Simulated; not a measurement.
# Sr, r2SCAN: a self-consistent calculation at fixed positions

Program: an electronic-structure code (development build), plane waves with its own PAW datasets. The system is an isolated atom, molecule or cluster in a periodic box.

## Input

Lengths are in Å, energies in eV and positions fractional. Keys for the starting density, mixing and convergence are left out.

```yaml
crystal:
  lattice:
    - [10.84454, 0.0, 0.0]
    - [0.0, 8.281941, 0.0]
    - [0.0, 0.0, 9.321833]
  atoms:
    - { symbol: Sr, position: [0.17597, 0.538101, 0.805824] }
kpoints:
  mp_grid: { grid: [1, 1, 1], shift: [0.0, 0.0, 0.0] }
magnetization:
  spin_polarized: false
scf:
  occupations: { method: fermi_dirac }
  lower_state_search: "off"
hamiltonian:
  pseudopotentials: { kind: paw }
  xc: r2scan
basis:
  ecutwfc: 500
```

## Result

- Free energy: -3553.4941 eV per cell, -3553.4941 eV per atom (its zero depends on the PAW datasets)
- Energy extrapolated to zero smearing: -3553.4941 eV per cell
- Valence electrons: 10
- k-points at the start of the run: 1
- Spin: not polarised

Electrons near each atom are the smooth valence density's integral over a sphere (radii in Å: Sr 1.40). The spheres may overlap, only waves up to 11 Å⁻¹ are summed, and the values aren't ionic charges.

| Atom | Electrons |
|---|---|
| Sr 1 | 7.85 |

Long-wave Fourier components of the smooth valence density, as its integral over the cell times exp(-iG·r), in electrons:

| h k l | d, Å | Re | Im |
|---|---|---|---|
| 1 0 0 | 10.845 | 4.07 | -8.12 |
| 0 0 1 | 9.322 | 3.01 | 8.24 |
| 0 1 0 | 8.282 | -8.20 | 2.00 |
| 1 0 1 | 7.069 | 8.05 | 0.92 |
| 1 0 -1 | 7.069 | -5.55 | -5.90 |
| 1 1 0 | 6.582 | -1.75 | 7.64 |
| 1 -1 0 | 6.582 | -5.08 | 5.97 |
| 0 1 1 | 6.191 | -4.25 | -6.34 |
| 0 1 -1 | 6.191 | -0.85 | 7.58 |
| 2 0 0 | 5.422 | -4.33 | -5.81 |
| 1 1 1 | 5.377 | -7.10 | 0.89 |
| 1 1 -1 | 5.377 | 6.00 | 3.90 |
| 1 -1 1 | 5.377 | -6.71 | -2.48 |
| 1 -1 -1 | 5.377 | 3.53 | 6.22 |

This state isn't known to be the ground state.
